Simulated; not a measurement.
# TeBi2Mg2, a composed functional: a self-consistent calculation at fixed positions

Program: an electronic-structure code (development build), plane waves with its own PAW datasets. The cell is a known structure type with other elements put in, at an estimated volume. It was generated, and needn't be a real material.

## Input

Lengths are in Å, energies in eV and positions fractional. Keys for the starting density, mixing and convergence are left out.

```yaml
crystal:
  lattice:
    - [4.765708, 0.0, 0.0]
    - [-2.382854, 4.127227, 0.0]
    - [0.0, 0.0, 7.826823]
  atoms:
    - { symbol: Te, position: [0.0, 0.0, 0.0] }
    - { symbol: Bi, position: [0.6667, 0.3333, 0.24992] }
    - { symbol: Bi, position: [0.3333, 0.6667, 0.75008] }
    - { symbol: Mg, position: [0.6667, 0.3333, 0.6276] }
    - { symbol: Mg, position: [0.3333, 0.6667, 0.3724] }
kpoints:
  mp_grid: { grid: [4, 4, 3], shift: [0.0, 0.0, 0.0] }
magnetization:
  spin_polarized: false
scf:
  occupations: { method: gaussian, width: 0.019 }
  lower_state_search: "off"
hamiltonian:
  pseudopotentials: { kind: paw }
  xc: { exchange: { rpw86: 0.84, b88: 0.16 }, correlation: pbesol }
basis:
  ecutwfc: 420
```

## Result

- Free energy: -35889.5421 eV per cell, -7177.9084 eV per atom (its zero depends on the PAW datasets)
- Energy extrapolated to zero smearing: -35889.5409 eV per cell
- Valence electrons: 66
- k-points at the start of the run: 17
- Spin: not polarised

Electrons near each atom are the smooth valence density's integral over a sphere (radii in Å: Te 1.40, Bi 1.40, Mg 1.40). The spheres may overlap, only waves up to 11 Å⁻¹ are summed, and the values aren't ionic charges.

| Atom | Electrons |
|---|---|
| Te 1 | 13.94 |
| Bi 2 | 12.92 |
| Bi 3 | 12.92 |
| Mg 4 | 8.91 |
| Mg 5 | 8.91 |

Long-wave Fourier components of the smooth valence density, as its integral over the cell times exp(-iG·r), in electrons:

| h k l | d, Å | Re | Im |
|---|---|---|---|
| 0 0 1 | 7.827 | 1.69 | 0.00 |
| 0 1 0 | 4.127 | -6.68 | 0.00 |
| 1 0 0 | 4.127 | -6.68 | 0.00 |
| 1 -1 0 | 4.127 | -6.69 | 0.00 |
| 0 0 2 | 3.913 | -9.19 | 0.00 |
| 0 1 1 | 3.651 | 9.26 | 0.00 |
| 0 1 -1 | 3.651 | 23.2 | 0.00 |
| 1 0 1 | 3.651 | 23.2 | 0.00 |
| 1 0 -1 | 3.651 | 9.26 | 0.00 |
| 1 -1 1 | 3.651 | 9.27 | 0.00 |
| 1 -1 -1 | 3.651 | 23.2 | 0.00 |
| 0 1 2 | 2.840 | 4.56 | 0.00 |
| 0 1 -2 | 2.840 | 28.4 | 0.00 |
| 1 0 2 | 2.840 | 28.4 | 0.00 |

This state isn't known to be the ground state.
